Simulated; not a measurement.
# Nd2Cr2Si4, PBE +U: a self-consistent calculation at fixed positions

Program: an electronic-structure code (development build), plane waves with its own PAW datasets. The cell is a known structure type with other elements put in, at an estimated volume. It was generated, and needn't be a real material.

## Input

Lengths are in Å, energies in eV and positions fractional. Keys for the starting density, mixing and convergence are left out.

```yaml
crystal:
  lattice:
    - [4.07390749, 0.0, 0.0]
    - [2.03695375, -8.4731696, 0.0]
    - [0.0, 0.0, -3.99606219]
  atoms:
    - { symbol: Nd, position: [0.1028, 0.7944, 0.75], spin: 3.0 }
    - { symbol: Nd, position: [0.8972, 0.2056, 0.25], spin: 3.0 }
    - { symbol: Cr, position: [0.7527, 0.4946, 0.75], spin: 3.0 }
    - { symbol: Cr, position: [0.2473, 0.5054, 0.25], spin: 3.0 }
    - { symbol: Si, position: [0.4614, 0.0772, 0.75] }
    - { symbol: Si, position: [0.5386, 0.9228, 0.25] }
    - { symbol: Si, position: [0.3232, 0.3536, 0.75] }
    - { symbol: Si, position: [0.6768, 0.6464, 0.25] }
kpoints:
  mp_grid: { grid: [5, 2, 5], shift: [0.5, 0.0, 0.0] }
magnetization:
  spin_polarized: true
scf:
  occupations: { method: fermi_dirac }
hamiltonian:
  pseudopotentials: { kind: paw }
  xc: pbe
  hubbard:
    projectors: all-electron-ortho-atomic
    sites:
      - { species: Cr, l: d, u_eff: 1.98 }
      - { species: Nd, l: f, u_eff: 5.02 }
basis:
  ecutwfc: 420
```

## Result

- Free energy: -23959.8215 eV per cell, -2994.9777 eV per atom (its zero depends on the PAW datasets)
- Energy extrapolated to zero smearing: -23959.7778 eV per cell
- Valence electrons: 72
- k-points at the start of the run: 26 (the crystal's symmetry wasn't imposed)
- Spin: collinear
- Total spin moment of the cell: about 0.0 μB

Electrons near each atom are the smooth valence density's integral over a sphere (radii in Å: Nd 1.40, Cr 1.40, Si 1.40). The spheres may overlap, only waves up to 11 Å⁻¹ are summed, and the values aren't ionic charges. The spin moments are the program's own, from other spheres that don't overlap.

| Atom | Electrons | Spin moment, μB |
|---|---|---|
| Nd 1 | 11.59 | -3.04 |
| Nd 2 | 11.59 | 3.04 |
| Cr 3 | 13.70 | 2.81 |
| Cr 4 | 13.70 | -2.81 |
| Si 5 | 3.62 | 0.00 |
| Si 6 | 3.62 | 0.00 |
| Si 7 | 3.92 | -0.01 |
| Si 8 | 3.92 | 0.01 |

Long-wave Fourier components of the smooth valence density, as its integral over the cell times exp(-iG·r), in electrons:

| h k l | d, Å | Re | Im |
|---|---|---|---|
| 0 1 0 | 8.473 | -17.6 | 0.00 |
| 0 2 0 | 4.237 | 8.18 | 0.00 |
| 1 1 0 | 3.961 | 8.83 | 0.00 |
| 1 0 0 | 3.961 | 8.83 | 0.00 |
| 0 1 1 | 3.614 | -10.4 | 0.00 |
| 0 1 -1 | 3.614 | 10.4 | 0.00 |
| 1 2 0 | 3.304 | -5.48 | 0.00 |
| 1 -1 0 | 3.304 | -5.48 | 0.00 |
| 0 2 1 | 2.907 | -8.15 | 0.00 |
| 0 2 -1 | 2.907 | 8.15 | 0.00 |
| 0 3 0 | 2.824 | -24.8 | 0.00 |
| 1 1 1 | 2.813 | 8.81 | 0.00 |
| 1 1 -1 | 2.813 | -8.81 | 0.00 |
| 1 0 1 | 2.813 | -8.81 | 0.00 |

This state isn't known to be the ground state. An open f shell has many self-consistent states, and a run often ends in a higher one.
